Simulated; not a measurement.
# H4S4Li4, a composed functional: a self-consistent calculation at fixed positions

Program: an electronic-structure code (development build), plane waves with its own PAW datasets. The cell is strained, with displaced atoms. It was generated, and needn't be a real material.

## Input

Lengths are in Å, energies in eV and positions fractional. Keys for the starting density, mixing and convergence are left out.

```yaml
crystal:
  lattice:
    - [6.032416, -0.136596, 0.091001]
    - [-0.087475, 3.856394, 0.03246]
    - [0.115928, 0.064572, 7.780188]
  atoms:
    - { symbol: H, position: [0.999061, 0.006064, 0.434991] }
    - { symbol: H, position: [0.001097, 0.028657, 0.929655] }
    - { symbol: H, position: [0.507308, 0.126259, 0.002982] }
    - { symbol: H, position: [0.510247, 0.891515, 0.496961] }
    - { symbol: S, position: [0.491623, 0.484834, 0.995009] }
    - { symbol: S, position: [0.498171, 0.531972, 0.490313] }
    - { symbol: S, position: [0.007088, 0.004238, 0.254506] }
    - { symbol: S, position: [0.995064, 0.004319, 0.766924] }
    - { symbol: Li, position: [0.250984, 0.512501, 0.745235] }
    - { symbol: Li, position: [0.757215, 0.489776, 0.253764] }
    - { symbol: Li, position: [0.753383, 0.487787, 0.7607] }
    - { symbol: Li, position: [0.257329, 0.513803, 0.257248] }
kpoints:
  mp_grid: { grid: [3, 5, 3], shift: [0.5, 0.5, 0.0] }
magnetization:
  spin_polarized: false
scf:
  occupations: { method: methfessel_paxton, width: 0.0993 }
  lower_state_search: "off"
hamiltonian:
  pseudopotentials: { kind: paw }
  xc:
    exchange: { pbe: { weight: 1.0, kappa: 0.664, mu: 0.1341 } }
    correlation: lda
basis:
  ecutwfc: 420
```

## Result

- Free energy: -4498.6790 eV per cell, -374.8899 eV per atom (its zero depends on the PAW datasets)
- Energy extrapolated to zero smearing: -4498.6790 eV per cell
- Valence electrons: 40
- k-points at the start of the run: 23
- Spin: not polarised

Electrons near each atom are the smooth valence density's integral over a sphere (radii in Å: H 0.66, S 1.32, Li 1.40). The spheres may overlap, only waves up to 11 Å⁻¹ are summed, and the values aren't ionic charges.

| Atom | Electrons |
|---|---|
| H 1 | 0.71 |
| H 2 | 0.83 |
| H 3 | 0.72 |
| H 4 | 0.72 |
| S 5 | 5.53 |
| S 6 | 5.54 |
| S 7 | 5.52 |
| S 8 | 5.66 |
| Li 9 | 2.83 |
| Li 10 | 2.83 |
| Li 11 | 2.86 |
| Li 12 | 2.92 |

Long-wave Fourier components of the smooth valence density, as its integral over the cell times exp(-iG·r), in electrons:

| h k l | d, Å | Re | Im |
|---|---|---|---|
| 0 0 1 | 7.777 | 0.34 | -0.20 |
| 1 0 0 | 6.026 | 0.04 | -0.30 |
| 1 0 1 | 4.835 | 0.01 | 0.30 |
| 1 0 -1 | 4.694 | 0.66 | -0.10 |
| 0 0 2 | 3.888 | -6.23 | 3.33 |
| 0 1 0 | 3.853 | -6.06 | 0.04 |
| 0 1 1 | 3.477 | 0.36 | -1.97 |
| 0 1 -1 | 3.428 | 0.03 | -2.14 |
| 1 -1 0 | 3.316 | 12.3 | 0.84 |
| 1 0 2 | 3.314 | -13.3 | 1.27 |
| 1 0 -2 | 3.223 | -12.2 | -1.37 |
| 1 1 0 | 3.181 | 12.6 | -0.37 |
| 1 -1 1 | 3.052 | 0.11 | -1.85 |
| 1 -1 -1 | 3.048 | 0.47 | -1.68 |

This state isn't known to be the ground state.
